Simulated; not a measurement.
# K4H4O4, a composed functional: a self-consistent calculation at fixed positions

Program: an electronic-structure code (development build), plane waves with its own PAW datasets. The cell is a slab in vacuum. It was generated, and needn't be a real material.

## Input

Lengths are in Å, energies in eV and positions fractional. Keys for the starting density, mixing and convergence are left out.

```yaml
crystal:
  lattice:
    - [5.809418, 0.0, 0.0]
    - [0.01459, 3.822895, 0.0]
    - [0.0, 0.0, 17.273702]
  atoms:
    - { symbol: K, position: [0.571692, 0.243702, 0.170701] }
    - { symbol: K, position: [0.375558, 0.750692, 0.326209] }
    - { symbol: K, position: [0.099536, 0.743049, 0.125455] }
    - { symbol: K, position: [0.860989, 0.21104, 0.378553] }
    - { symbol: H, position: [0.036242, 0.136128, 0.244103] }
    - { symbol: H, position: [0.908279, 0.632889, 0.253685] }
    - { symbol: H, position: [0.642806, 0.865285, 0.053664] }
    - { symbol: H, position: [0.760363, 0.34577, 0.039727] }
    - { symbol: O, position: [0.197427, 0.241953, 0.233705] }
    - { symbol: O, position: [0.763101, 0.758944, 0.264689] }
    - { symbol: O, position: [0.487417, 0.727311, 0.059893] }
    - { symbol: O, position: [0.904831, 0.222656, 0.03012] }
kpoints:
  mp_grid: { grid: [3, 5, 1], shift: [0.5, 0.5, 0.0] }
magnetization:
  spin_polarized: false
scf:
  occupations: { method: gaussian, width: 0.0305 }
  lower_state_search: "off"
hamiltonian:
  pseudopotentials: { kind: paw }
  xc: { exchange: rpw86, correlation: none }
basis:
  ecutwfc: 420
```

## Result

- Free energy: -8465.4562 eV per cell, -705.4547 eV per atom (its zero depends on the PAW datasets)
- Energy extrapolated to zero smearing: -8465.4492 eV per cell
- Valence electrons: 64
- k-points at the start of the run: 8
- Spin: not polarised

Electrons near each atom are the smooth valence density's integral over a sphere (radii in Å: K 1.40, H 0.66, O 0.95). The spheres may overlap, only waves up to 11 Å⁻¹ are summed, and the values aren't ionic charges.

| Atom | Electrons |
|---|---|
| K 1 | 7.92 |
| K 2 | 7.89 |
| K 3 | 7.89 |
| K 4 | 7.84 |
| H 5 | 0.93 |
| H 6 | 1.03 |
| H 7 | 0.88 |
| H 8 | 1.05 |
| O 9 | 5.74 |
| O 10 | 5.78 |
| O 11 | 5.62 |
| O 12 | 5.64 |

Long-wave Fourier components of the smooth valence density, as its integral over the cell times exp(-iG·r), in electrons:

| h k l | d, Å | Re | Im |
|---|---|---|---|
| 0 0 1 | 17.274 | 13.7 | -45.3 |
| 0 0 2 | 8.637 | -10.8 | -7.55 |
| 1 0 0 | 5.809 | 1.15 | 3.95 |
| 0 0 3 | 5.758 | 7.63 | -5.79 |
| 1 0 1 | 5.506 | -0.44 | 0.36 |
| 1 0 -1 | 5.506 | -1.26 | -0.77 |
| 1 0 2 | 4.820 | -0.73 | 6.54 |
| 1 0 -2 | 4.820 | 6.02 | 2.34 |
| 0 0 4 | 4.318 | -1.64 | -9.51 |
| 1 0 3 | 4.090 | 4.07 | 3.12 |
| 1 0 -3 | 4.090 | -1.91 | 6.38 |
| 0 1 0 | 3.823 | 2.22 | 0.21 |
| 0 1 1 | 3.733 | 0.40 | -0.07 |
| 0 1 -1 | 3.733 | -2.11 | 2.99 |

This state isn't known to be the ground state.
